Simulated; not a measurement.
# SnErPd2Tb2Ge2, r2SCAN: a self-consistent calculation at fixed positions

Program: an electronic-structure code (development build), plane waves with its own PAW datasets. The cell is a stack of two films. It was generated, and needn't be a real material.

## Input

Lengths are in Å, energies in eV and positions fractional. Keys for the starting density, mixing and convergence are left out.

```yaml
crystal:
  lattice:
    - [5.14579, -0.013444, -0.082251]
    - [1.954242, -3.861629, -0.00104]
    - [-0.200331, -0.094989, 12.182575]
  atoms:
    - { symbol: Sn, position: [0.670998, 0.548361, 0.2334] }
    - { symbol: Er, position: [0.111415, 0.941692, 0.105754] }
    - { symbol: Pd, position: [0.418695, 0.250157, 0.170619] }
    - { symbol: Pd, position: [0.719929, 0.510267, 0.029491] }
    - { symbol: Tb, position: [0.367953, 0.759776, 0.48157] }
    - { symbol: Tb, position: [0.817383, 0.636968, 0.800974] }
    - { symbol: Ge, position: [0.783272, 0.059021, 0.463119] }
    - { symbol: Ge, position: [0.405844, 0.28541, 0.79299] }
kpoints:
  mp_grid: { grid: [4, 5, 2], shift: [0.0, 0.0, 0.0] }
magnetization:
  spin_polarized: false
scf:
  occupations: { method: fermi_dirac, width: 0.0103 }
hamiltonian:
  pseudopotentials: { kind: paw }
  xc: r2scan
basis:
  ecutwfc: 500
```

## Result

- Free energy: -60613.6001 eV per cell, -7576.7000 eV per atom (its zero depends on the PAW datasets)
- Energy extrapolated to zero smearing: -60613.5901 eV per cell
- Valence electrons: 138
- k-points at the start of the run: 22
- Spin: not polarised

Electrons near each atom are the smooth valence density's integral over a sphere (radii in Å: Sn 1.40, Er 1.40, Pd 1.40, Tb 1.40, Ge 1.40). The spheres may overlap, only waves up to 11 Å⁻¹ are summed, and the values aren't ionic charges.

| Atom | Electrons |
|---|---|
| Sn 1 | 12.52 |
| Er 2 | 20.16 |
| Pd 3 | 17.53 |
| Pd 4 | 17.40 |
| Tb 5 | 16.76 |
| Tb 6 | 16.82 |
| Ge 7 | 12.87 |
| Ge 8 | 12.89 |

Long-wave Fourier components of the smooth valence density, as its integral over the cell times exp(-iG·r), in electrons:

| h k l | d, Å | Re | Im |
|---|---|---|---|
| 0 0 1 | 12.177 | 21.7 | -19.9 |
| 0 0 2 | 6.088 | 2.42 | -14.9 |
| 1 0 0 | 4.583 | -18.5 | 12.8 |
| 1 0 -1 | 4.341 | 14.1 | -0.59 |
| 1 0 1 | 4.239 | 1.58 | 9.74 |
| 0 0 3 | 4.059 | -53.8 | -40.3 |
| 1 1 0 | 3.969 | 11.2 | -10.9 |
| 0 1 0 | 3.856 | -7.75 | 4.91 |
| 1 1 -1 | 3.790 | 0.87 | 13.8 |
| 1 1 1 | 3.757 | -19.4 | -34.9 |
| 1 0 -2 | 3.727 | 24.0 | 3.56 |
| 0 1 1 | 3.693 | -20.1 | -20.3 |
| 0 1 -1 | 3.660 | -12.2 | 0.98 |
| 1 0 2 | 3.600 | -7.58 | -2.10 |

This state isn't known to be the ground state.
